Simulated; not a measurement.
# V2N, PBE: a self-consistent calculation at fixed positions

Program: an electronic-structure code (development build), plane waves with its own PAW datasets. The cell is a crystal's, with a point defect. It was generated, and needn't be a real material.

## Input

Lengths are in Å, energies in eV and positions fractional. Keys for the starting density, mixing and convergence are left out.

```yaml
crystal:
  lattice:
    - [-2.17894, 4.231292, 1.947619]
    - [2.15913, -0.064632, 2.057072]
    - [2.110838, 2.089765, -0.016341]
  atoms:
    - { symbol: V, position: [0.232734, 0.736375, 0.461741] }
    - { symbol: V, position: [0.756792, 0.325417, 0.547035] }
    - { symbol: "N", position: [0.524281, 0.526817, 0.004303] }
kpoints:
  mp_grid: { grid: [4, 7, 7], shift: [0.5, 0.0, 0.0] }
magnetization:
  spin_polarized: false
scf:
  occupations: { method: fermi_dirac }
  lower_state_search: "off"
hamiltonian:
  pseudopotentials: { kind: paw }
  xc: pbe
basis:
  ecutwfc: 420
```

## Result

- Free energy: -6210.5538 eV per cell, -2070.1846 eV per atom (its zero depends on the PAW datasets)
- Energy extrapolated to zero smearing: -6210.5029 eV per cell
- Valence electrons: 31
- k-points at the start of the run: 98
- Spin: not polarised

Electrons near each atom are the smooth valence density's integral over a sphere (radii in Å: V 1.40, N 1.02). The spheres may overlap, only waves up to 11 Å⁻¹ are summed, and the values aren't ionic charges.

| Atom | Electrons |
|---|---|
| V 1 | 12.21 |
| V 2 | 12.57 |
| N 3 | 4.94 |

Long-wave Fourier components of the smooth valence density, as its integral over the cell times exp(-iG·r), in electrons:

| h k l | d, Å | Re | Im |
|---|---|---|---|
| 1 0 0 | 4.799 | -2.52 | 0.70 |
| 0 1 1 | 2.551 | 4.63 | -1.10 |
| 1 0 1 | 2.548 | -7.80 | 0.47 |
| 0 1 0 | 2.516 | -6.74 | 1.23 |
| 1 -1 0 | 2.486 | -10.8 | -3.12 |
| 0 0 1 | 2.413 | -10.6 | 0.30 |
| 2 0 0 | 2.400 | -10.9 | -1.75 |
| 1 1 1 | 2.387 | -8.31 | 1.16 |
| 1 -1 -1 | 2.139 | 12.8 | 2.83 |
| 2 0 1 | 2.117 | 13.2 | -0.33 |
| 1 1 0 | 2.037 | 12.7 | -2.42 |
| 2 -1 0 | 1.991 | -0.56 | 0.69 |
| 1 0 -1 | 1.902 | 0.28 | 0.37 |
| 2 1 1 | 1.876 | -8.11 | 1.91 |

This state isn't known to be the ground state.
